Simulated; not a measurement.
# Re4Al11Ni8, r2SCAN: a self-consistent calculation at fixed positions

Program: an electronic-structure code (development build), plane waves with its own PAW datasets. The cell is a crystal's, with a point defect. It was generated, and needn't be a real material.

## Input

Lengths are in Å, energies in eV and positions fractional. Keys for the starting density, mixing and convergence are left out.

```yaml
crystal:
  lattice:
    - [7.582284, 3.990799, 0.134552]
    - [-2.737861, 4.35528, 0.021902]
    - [5.247493, -0.092515, 7.559264]
  atoms:
    - { symbol: Re, position: [0.981842, 0.002035, 0.02044] }
    - { symbol: Re, position: [0.546185, 0.459891, 0.974164] }
    - { symbol: Re, position: [0.25616, 0.777069, 0.512735] }
    - { symbol: Re, position: [0.728524, 0.283094, 0.488749] }
    - { symbol: Al, position: [0.14845, 0.83314, 0.237388] }
    - { symbol: Al, position: [0.63458, 0.34708, 0.255479] }
    - { symbol: Al, position: [0.361166, 0.623577, 0.754264] }
    - { symbol: Al, position: [0.140789, 0.384456, 0.254715] }
    - { symbol: Al, position: [0.604623, 0.867776, 0.269722] }
    - { symbol: Al, position: [0.373415, 0.152571, 0.757925] }
    - { symbol: Al, position: [0.892132, 0.619731, 0.729443] }
    - { symbol: Al, position: [0.367044, 0.114235, 0.259977] }
    - { symbol: Al, position: [0.140925, 0.390962, 0.74881] }
    - { symbol: Al, position: [0.867444, 0.612003, 0.230776] }
    - { symbol: Al, position: [0.617236, 0.860731, 0.75415] }
    - { symbol: Ni, position: [0.183854, 0.486488, 0.991934] }
    - { symbol: Ni, position: [0.642302, 0.972921, 0.035015] }
    - { symbol: Ni, position: [0.454752, 0.277002, 0.471587] }
    - { symbol: Ni, position: [0.915177, 0.724665, 0.484093] }
    - { symbol: Ni, position: [0.344417, 0.938208, 0.984919] }
    - { symbol: Ni, position: [0.091621, 0.265957, 0.493859] }
    - { symbol: Ni, position: [0.828711, 0.506273, 0.990548] }
    - { symbol: Ni, position: [0.602028, 0.75156, 0.481073] }
kpoints:
  mp_grid: { grid: [3, 4, 3], shift: [0.5, 0.5, 0.5] }
magnetization:
  spin_polarized: false
scf:
  occupations: { method: gaussian, width: 0.0244 }
  lower_state_search: "off"
hamiltonian:
  pseudopotentials: { kind: paw }
  xc: r2scan
basis:
  ecutwfc: 500
```

## Result

- Free energy: -96221.2619 eV per cell, -4183.5331 eV per atom (its zero depends on the PAW datasets)
- Energy extrapolated to zero smearing: -96221.2585 eV per cell
- Valence electrons: 237
- k-points at the start of the run: 18
- Spin: not polarised

Electrons near each atom are the smooth valence density's integral over a sphere (radii in Å: Re 1.40, Al 1.40, Ni 1.38). The spheres may overlap, only waves up to 11 Å⁻¹ are summed, and the values aren't ionic charges.

| Atom | Electrons |
|---|---|
| Re 1 | 13.16 |
| Re 2 | 13.23 |
| Re 3 | 13.21 |
| Re 4 | 13.31 |
| Al 5 | 2.75 |
| Al 6 | 3.43 |
| Al 7 | 2.99 |
| Al 8 | 2.52 |
| Al 9 | 2.92 |
| Al 10 | 2.58 |
| Al 11 | 2.36 |
| Al 12 | 2.96 |
| Al 13 | 2.57 |
| Al 14 | 2.78 |
| Al 15 | 2.56 |
| Ni 16 | 18.23 |
| Ni 17 | 18.03 |
| Ni 18 | 18.46 |
| Ni 19 | 17.93 |
| Ni 20 | 18.14 |
| Ni 21 | 17.94 |
| Ni 22 | 17.98 |
| Ni 23 | 18.20 |

Long-wave Fourier components of the smooth valence density, as its integral over the cell times exp(-iG·r), in electrons:

| h k l | d, Å | Re | Im |
|---|---|---|---|
| 1 0 1 | 7.527 | 7.26 | -1.31 |
| 0 0 1 | 7.500 | -0.47 | -9.43 |
| 1 0 0 | 7.320 | -10.2 | 5.91 |
| 0 1 0 | 4.869 | -10.0 | 6.49 |
| 0 1 -1 | 4.837 | 7.87 | 12.2 |
| 1 -1 1 | 4.554 | -20.6 | 5.91 |
| 1 0 2 | 4.377 | -1.59 | -0.32 |
| 2 0 1 | 4.270 | -25.6 | 2.93 |
| 1 0 -1 | 4.255 | -8.31 | -2.45 |
| 1 1 0 | 4.255 | -24.2 | -3.62 |
| 1 -1 2 | 3.906 | 8.60 | 1.65 |
| 1 -1 0 | 3.879 | -5.25 | -6.26 |
| 2 0 2 | 3.763 | -5.71 | -3.22 |
| 0 0 2 | 3.750 | 144 | 13.2 |

This state isn't known to be the ground state.
